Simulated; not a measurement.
# GeMg2, PBE0: a self-consistent calculation at fixed positions

Program: an electronic-structure code (development build), plane waves with its own PAW datasets. The cell matches entry 9009014 of the Crystallography Open Database, at 0.995 times its volume per atom.

## Input

Lengths are in Å, energies in eV and positions fractional. Keys for the starting density, mixing and convergence are left out.

```yaml
crystal:
  lattice:
    - [0.0, 3.183578, 3.183578]
    - [3.183578, 0.0, 3.183578]
    - [3.183578, 3.183578, 0.0]
  atoms:
    - { symbol: Ge, position: [0.0, 0.0, 0.0] }
    - { symbol: Mg, position: [0.25, 0.25, 0.25] }
    - { symbol: Mg, position: [0.75, 0.75, 0.75] }
kpoints:
  mp_grid: { grid: [3, 3, 3], shift: [0, 0, 0] }
magnetization:
  spin_polarized: false
scf:
  occupations: { method: fermi_dirac }
hamiltonian:
  pseudopotentials: { kind: paw }
  xc: pbe0
basis:
  ecutwfc: 420
```

## Result

The hybrid ran on the mesh above. Its free energy and density were then corrected to a 5×5×5 mesh, by adding the change that a PBE run showed between the two meshes.

- Free energy: -8145.2586 eV per cell, -2715.0862 eV per atom (its zero depends on the PAW datasets)
- Valence electrons: 34
- k-points at the start of the run: 4
- Spin: not polarised

Electrons near each atom are the smooth valence density's integral over a sphere (radii in Å: Ge 1.40, Mg 1.40). The spheres may overlap, only waves up to 11 Å⁻¹ are summed, and the values aren't ionic charges.

| Atom | Electrons |
|---|---|
| Ge 1 | 13.14 |
| Mg 2 | 8.94 |
| Mg 3 | 8.94 |

Long-wave Fourier components of the smooth valence density, as its integral over the cell times exp(-iG·r), in electrons:

| h k l | d, Å | Re | Im |
|---|---|---|---|
| 0 0 1 | 3.676 | 10.9 | 0.00 |
| 0 1 0 | 3.676 | 10.9 | 0.00 |
| 1 0 0 | 3.676 | 10.9 | 0.00 |
| 1 1 1 | 3.676 | 10.9 | 0.00 |
| 0 1 1 | 3.184 | -4.41 | 0.00 |
| 1 0 1 | 3.184 | -4.41 | 0.00 |
| 1 1 0 | 3.184 | -4.41 | 0.00 |
| 0 1 -1 | 2.251 | 20.2 | 0.00 |
| 1 0 -1 | 2.251 | 20.2 | 0.00 |
| 1 1 2 | 2.251 | 20.2 | 0.00 |
| 1 2 1 | 2.251 | 20.2 | 0.00 |
| 1 -1 0 | 2.251 | 20.2 | 0.00 |
| 2 1 1 | 2.251 | 20.2 | 0.00 |
| 0 1 2 | 1.920 | 6.92 | 0.00 |

This state isn't known to be the ground state.
